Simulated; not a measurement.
# N8Zn4Si4, a composed functional: a self-consistent calculation at fixed positions

Program: an electronic-structure code (development build), plane waves with its own PAW datasets. The cell is a known structure type with other elements put in, at an estimated volume. It was generated, and needn't be a real material.

## Input

Lengths are in Å, energies in eV and positions fractional. Keys for the starting density, mixing and convergence are left out.

```yaml
crystal:
  lattice:
    - [5.44896, 0.0, 0.0]
    - [0.0, 6.435048, 0.0]
    - [0.0, 0.0, 5.189201]
  atoms:
    - { symbol: "N", position: [0.07, 0.115, 0.365] }
    - { symbol: "N", position: [0.93, 0.885, 0.865] }
    - { symbol: "N", position: [0.43, 0.615, 0.865] }
    - { symbol: "N", position: [0.57, 0.385, 0.365] }
    - { symbol: Zn, position: [0.083, 0.62, 0.0] }
    - { symbol: Zn, position: [0.917, 0.38, 0.5] }
    - { symbol: Zn, position: [0.417, 0.12, 0.5] }
    - { symbol: Zn, position: [0.583, 0.88, 0.0] }
    - { symbol: Si, position: [0.083, 0.125, 0.0] }
    - { symbol: Si, position: [0.917, 0.875, 0.5] }
    - { symbol: Si, position: [0.417, 0.625, 0.5] }
    - { symbol: Si, position: [0.583, 0.375, 0.0] }
    - { symbol: "N", position: [0.095, 0.64, 0.385] }
    - { symbol: "N", position: [0.905, 0.36, 0.885] }
    - { symbol: "N", position: [0.405, 0.14, 0.885] }
    - { symbol: "N", position: [0.595, 0.86, 0.385] }
kpoints:
  mp_grid: { grid: [4, 3, 4], shift: [0.5, 0.5, 0.0] }
magnetization:
  spin_polarized: false
scf:
  occupations: { method: fermi_dirac, width: 0.0371 }
  lower_state_search: "off"
hamiltonian:
  pseudopotentials: { kind: paw }
  xc: { exchange: r2scan, correlation: pbesol }
basis:
  ecutwfc: 500
```

## Result

- Free energy: -18988.5982 eV per cell, -1186.7874 eV per atom (its zero depends on the PAW datasets)
- Energy extrapolated to zero smearing: -18988.5982 eV per cell
- Valence electrons: 104
- k-points at the start of the run: 12
- Spin: not polarised

Electrons near each atom are the smooth valence density's integral over a sphere (radii in Å: N 1.02, Zn 1.40, Si 1.40). The spheres may overlap, only waves up to 11 Å⁻¹ are summed, and the values aren't ionic charges.

| Atom | Electrons |
|---|---|
| N 1 | 5.05 |
| N 2 | 5.05 |
| N 3 | 5.05 |
| N 4 | 5.05 |
| Zn 5 | 11.88 |
| Zn 6 | 11.88 |
| Zn 7 | 11.88 |
| Zn 8 | 11.88 |
| Si 9 | 4.35 |
| Si 10 | 4.35 |
| Si 11 | 4.35 |
| Si 12 | 4.35 |
| N 13 | 5.07 |
| N 14 | 5.07 |
| N 15 | 5.07 |
| N 16 | 5.07 |

Long-wave Fourier components of the smooth valence density, as its integral over the cell times exp(-iG·r), in electrons:

| h k l | d, Å | Re | Im |
|---|---|---|---|
| 1 1 0 | 4.158 | -17.5 | 0.00 |
| 1 -1 0 | 4.158 | -17.5 | 0.00 |
| 0 1 1 | 4.040 | 0.22 | 19.1 |
| 0 1 -1 | 4.040 | -0.22 | 19.1 |
| 1 1 1 | 3.245 | -0.10 | 10.3 |
| 1 1 -1 | 3.245 | 0.10 | 10.3 |
| 1 -1 1 | 3.245 | -0.10 | 10.3 |
| 1 -1 -1 | 3.245 | 0.10 | 10.3 |
| 0 2 0 | 3.217 | 1.30 | 0.00 |
| 1 2 0 | 2.771 | -30.4 | 0.00 |
| 1 -2 0 | 2.771 | 30.4 | 0.00 |
| 2 0 0 | 2.724 | 30.5 | 0.00 |
| 0 0 2 | 2.595 | 33.3 | 24.6 |
| 2 1 0 | 2.509 | 19.5 | 0.00 |

This state isn't known to be the ground state.
